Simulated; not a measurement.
# Cs4Cd4Cl11F, r2SCAN: a self-consistent calculation at fixed positions

Program: an electronic-structure code (development build), plane waves with its own PAW datasets. The cell is a crystal's, with a point defect. It was generated, and needn't be a real material.

## Input

Lengths are in Å, energies in eV and positions fractional. Keys for the starting density, mixing and convergence are left out.

```yaml
crystal:
  lattice:
    - [10.671594, 0.006838, 0.012019]
    - [0.006838, 10.668966, -0.003593]
    - [0.006009, -0.001796, 5.346079]
  atoms:
    - { symbol: Cs, position: [0.998141, 0.001279, 0.008683] }
    - { symbol: Cs, position: [0.002795, 0.49903, 0.005932] }
    - { symbol: Cs, position: [0.500392, 0.998239, 0.005056] }
    - { symbol: Cs, position: [0.503317, 0.50209, 0.004296] }
    - { symbol: Cd, position: [0.244825, 0.246157, 0.512485] }
    - { symbol: Cd, position: [0.247303, 0.754213, 0.496321] }
    - { symbol: Cd, position: [0.747651, 0.249434, 0.498865] }
    - { symbol: Cd, position: [0.75059, 0.74992, 0.503947] }
    - { symbol: Cl, position: [0.003059, 0.253869, 0.500402] }
    - { symbol: Cl, position: [0.998802, 0.752485, 0.498549] }
    - { symbol: Cl, position: [0.503449, 0.252192, 0.514047] }
    - { symbol: Cl, position: [0.504343, 0.750322, 0.502477] }
    - { symbol: Cl, position: [0.252054, 0.001297, 0.506413] }
    - { symbol: Cl, position: [0.246612, 0.501578, 0.497233] }
    - { symbol: Cl, position: [0.74844, 0.002647, 0.49868] }
    - { symbol: Cl, position: [0.745453, 0.499644, 0.508361] }
    - { symbol: Cl, position: [0.249127, 0.25043, 0.008611] }
    - { symbol: Cl, position: [0.247889, 0.749159, 0.996446] }
    - { symbol: Cl, position: [0.753613, 0.245681, 0.000506] }
    - { symbol: F, position: [0.744789, 0.755018, 0.996404] }
kpoints:
  mp_grid: { grid: [2, 2, 4], shift: [0.0, 0.0, 0.5] }
magnetization:
  spin_polarized: false
scf:
  occupations: { method: fermi_dirac }
  lower_state_search: "off"
hamiltonian:
  pseudopotentials: { kind: paw }
  xc: r2scan
total_charge: -1
basis:
  ecutwfc: 500
```

## Result

- Free energy: -68572.6265 eV per cell, -3428.6313 eV per atom (its zero depends on the PAW datasets)
- Energy extrapolated to zero smearing: -68572.5945 eV per cell
- Valence electrons: 201
- k-points at the start of the run: 8
- Spin: not polarised

Electrons near each atom are the smooth valence density's integral over a sphere (radii in Å: Cs 1.40, Cd 1.40, Cl 1.28, F 0.96). The spheres may overlap, only waves up to 11 Å⁻¹ are summed, and the values aren't ionic charges.

| Atom | Electrons |
|---|---|
| Cs 1 | 6.68 |
| Cs 2 | 6.68 |
| Cs 3 | 6.68 |
| Cs 4 | 6.68 |
| Cd 5 | 18.59 |
| Cd 6 | 18.58 |
| Cd 7 | 18.59 |
| Cd 8 | 18.48 |
| Cl 9 | 6.25 |
| Cl 10 | 6.24 |
| Cl 11 | 6.24 |
| Cl 12 | 6.23 |
| Cl 13 | 6.25 |
| Cl 14 | 6.23 |
| Cl 15 | 6.24 |
| Cl 16 | 6.24 |
| Cl 17 | 6.24 |
| Cl 18 | 6.24 |
| Cl 19 | 6.24 |
| F 20 | 6.64 |

Long-wave Fourier components of the smooth valence density, as its integral over the cell times exp(-iG·r), in electrons:

| h k l | d, Å | Re | Im |
|---|---|---|---|
| 1 0 0 | 10.672 | 0.57 | 0.68 |
| 0 1 0 | 10.669 | 1.22 | 0.26 |
| 1 1 0 | 7.550 | -0.68 | -0.87 |
| 1 -1 0 | 7.540 | 0.55 | 0.22 |
| 0 0 1 | 5.346 | -66.5 | 1.23 |
| 2 0 0 | 5.336 | -68.4 | -4.07 |
| 0 2 0 | 5.335 | -68.4 | 0.24 |
| 1 0 1 | 4.784 | -0.29 | 0.24 |
| 0 1 -1 | 4.781 | -1.50 | 1.37 |
| 0 1 1 | 4.778 | 0.58 | 1.13 |
| 1 0 -1 | 4.776 | -0.68 | 1.78 |
| 2 1 0 | 4.775 | -1.90 | 0.05 |
| 1 2 0 | 4.774 | -0.77 | -1.04 |
| 2 -1 0 | 4.770 | -0.72 | 2.09 |

This state isn't known to be the ground state.
